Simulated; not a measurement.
# F6NaMnCs2, a composed functional: a self-consistent calculation at fixed positions

Program: an electronic-structure code (development build), plane waves with its own PAW datasets. The cell matches entry 1535062 of the Crystallography Open Database, at 1.020 times its volume per atom.

## Input

Lengths are in Å, energies in eV and positions fractional. Keys for the starting density, mixing and convergence are left out.

```yaml
crystal:
  lattice:
    - [0.0, 4.41064866, 4.41064866]
    - [4.41064866, 0.0, 4.41064866]
    - [4.41064866, 4.41064866, 0.0]
  atoms:
    - { symbol: F, position: [0.785, 0.215, 0.215], spin: 0.0 }
    - { symbol: F, position: [0.215, 0.785, 0.215], spin: 0.0 }
    - { symbol: F, position: [0.215, 0.785, 0.785], spin: 0.0 }
    - { symbol: F, position: [0.785, 0.215, 0.785], spin: 0.0 }
    - { symbol: F, position: [0.215, 0.215, 0.785], spin: 0.0 }
    - { symbol: F, position: [0.785, 0.785, 0.215], spin: 0.0 }
    - { symbol: Na, position: [0.5, 0.5, 0.5], spin: 0.0 }
    - { symbol: Mn, position: [0.0, 0.0, 0.0], spin: 4.5 }
    - { symbol: Cs, position: [0.25, 0.25, 0.25], spin: 0.0 }
    - { symbol: Cs, position: [0.75, 0.75, 0.75], spin: 0.0 }
kpoints:
  mp_grid: { grid: [4, 4, 4], shift: [0.0, 0.0, 0.0] }
magnetization:
  spin_polarized: true
scf:
  occupations: { method: fermi_dirac, width: 0.0441 }
hamiltonian:
  pseudopotentials: { kind: paw }
  xc: { exchange: r2scan, correlation: pbesol }
basis:
  ecutwfc: 500
```

## Result

- Free energy: -21670.7427 eV per cell, -2167.0743 eV per atom (its zero depends on the PAW datasets)
- Energy extrapolated to zero smearing: -21670.7413 eV per cell
- Valence electrons: 84
- k-points at the start of the run: 36 (the crystal's symmetry wasn't imposed)
- Spin: collinear
- Total spin moment of the cell: about 4.0 μB

Electrons near each atom are the smooth valence density's integral over a sphere (radii in Å: F 0.96, Na 1.40, Mn 1.40, Cs 1.40). The spheres may overlap, only waves up to 11 Å⁻¹ are summed, and the values aren't ionic charges. The spin moments are the program's own, from other spheres that don't overlap.

| Atom | Electrons | Spin moment, μB |
|---|---|---|
| F 1 | 6.78 | 0.06 |
| F 2 | 6.78 | 0.06 |
| F 3 | 6.78 | 0.06 |
| F 4 | 6.78 | 0.06 |
| F 5 | 6.76 | -0.01 |
| F 6 | 6.76 | -0.01 |
| Na 7 | 8.17 | 0.00 |
| Mn 8 | 15.44 | 3.29 |
| Cs 9 | 6.70 | 0.00 |
| Cs 10 | 6.70 | 0.00 |

Long-wave Fourier components of the smooth valence density, as its integral over the cell times exp(-iG·r), in electrons:

| h k l | d, Å | Re | Im |
|---|---|---|---|
| 0 0 1 | 5.093 | 13.5 | 0.00 |
| 0 1 0 | 5.093 | 13.5 | 0.00 |
| 1 0 0 | 5.093 | 13.5 | 0.00 |
| 1 1 1 | 5.093 | 13.5 | 0.00 |
| 1 1 0 | 4.411 | 23.2 | 0.00 |
| 0 1 1 | 4.411 | 23.1 | 0.00 |
| 1 0 1 | 4.411 | 23.1 | 0.00 |
| 0 1 -1 | 3.119 | 14.4 | 0.00 |
| 1 0 -1 | 3.119 | 14.4 | 0.00 |
| 1 1 2 | 3.119 | 14.3 | 0.00 |
| 1 2 1 | 3.119 | 14.4 | 0.00 |
| 1 -1 0 | 3.119 | 14.3 | 0.00 |
| 2 1 1 | 3.119 | 14.4 | 0.00 |
| 0 2 1 | 2.660 | 1.25 | 0.00 |

This state isn't known to be the ground state.
